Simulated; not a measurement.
# Au6CoReSr2, a composed functional: a self-consistent calculation at fixed positions

Program: an electronic-structure code (development build), plane waves with its own PAW datasets. The cell is a known structure type with other elements put in, at an estimated volume. It was generated, and needn't be a real material.

## Input

Lengths are in Å, energies in eV and positions fractional. Keys for the starting density, mixing and convergence are left out.

```yaml
crystal:
  lattice:
    - [0.0, 6.345582, 0.0]
    - [6.345582, 0.0, 0.0]
    - [3.172791, 3.172791, -4.535019]
  atoms:
    - { symbol: Au, position: [0.2282, 0.2897, 0.0] }
    - { symbol: Au, position: [0.2897, 0.7718, 0.0] }
    - { symbol: Au, position: [0.7718, 0.7103, 0.0] }
    - { symbol: Au, position: [0.7103, 0.2282, 0.0] }
    - { symbol: Co, position: [0.0, 0.0, 0.0] }
    - { symbol: Re, position: [0.5, 0.5, 0.0] }
    - { symbol: Sr, position: [0.75, 0.25, 0.5] }
    - { symbol: Sr, position: [0.25, 0.75, 0.5] }
    - { symbol: Au, position: [0.2575, 0.2575, 0.485] }
    - { symbol: Au, position: [0.7425, 0.7425, 0.515] }
kpoints:
  mp_grid: { grid: [4, 4, 4], shift: [0.0, 0.0, 0.5] }
magnetization:
  spin_polarized: false
scf:
  occupations: { method: gaussian, width: 0.0768 }
  lower_state_search: "off"
hamiltonian:
  pseudopotentials: { kind: paw }
  xc: { exchange: { slater: 0.41, pbe: 0.59 }, correlation: lyp }
basis:
  ecutwfc: 420
```

## Result

- Free energy: -100640.5015 eV per cell, -10064.0501 eV per atom (its zero depends on the PAW datasets)
- Energy extrapolated to zero smearing: -100640.4843 eV per cell
- Valence electrons: 166
- k-points at the start of the run: 12
- Spin: not polarised

Electrons near each atom are the smooth valence density's integral over a sphere (radii in Å: Au 1.40, Co 1.39, Re 1.40, Sr 1.40). The spheres may overlap, only waves up to 11 Å⁻¹ are summed, and the values aren't ionic charges.

| Atom | Electrons |
|---|---|
| Au 1 | 18.41 |
| Au 2 | 18.41 |
| Au 3 | 18.41 |
| Au 4 | 18.41 |
| Co 5 | 17.63 |
| Re 6 | 16.03 |
| Sr 7 | 8.15 |
| Sr 8 | 8.15 |
| Au 9 | 18.39 |
| Au 10 | 18.39 |

Long-wave Fourier components of the smooth valence density, as its integral over the cell times exp(-iG·r), in electrons:

| h k l | d, Å | Re | Im |
|---|---|---|---|
| 0 1 0 | 5.199 | -1.85 | 0.00 |
| 0 1 1 | 5.199 | -1.85 | 0.00 |
| 1 0 0 | 5.199 | -1.85 | 0.00 |
| 1 0 1 | 5.199 | -1.85 | 0.00 |
| 0 0 1 | 4.535 | 43.1 | 0.00 |
| 1 1 1 | 4.487 | 40.7 | 0.00 |
| 1 -1 0 | 4.487 | 40.7 | 0.00 |
| 1 1 0 | 3.190 | 5.45 | 0.00 |
| 1 1 2 | 3.190 | 5.45 | 0.00 |
| 1 -1 1 | 3.190 | 5.45 | 0.00 |
| 1 -1 -1 | 3.190 | 5.45 | 0.00 |
| 0 2 1 | 3.173 | 11.0 | 0.00 |
| 2 0 1 | 3.173 | 11.0 | 0.00 |
| 0 1 2 | 2.729 | 5.25 | 0.00 |

This state isn't known to be the ground state.
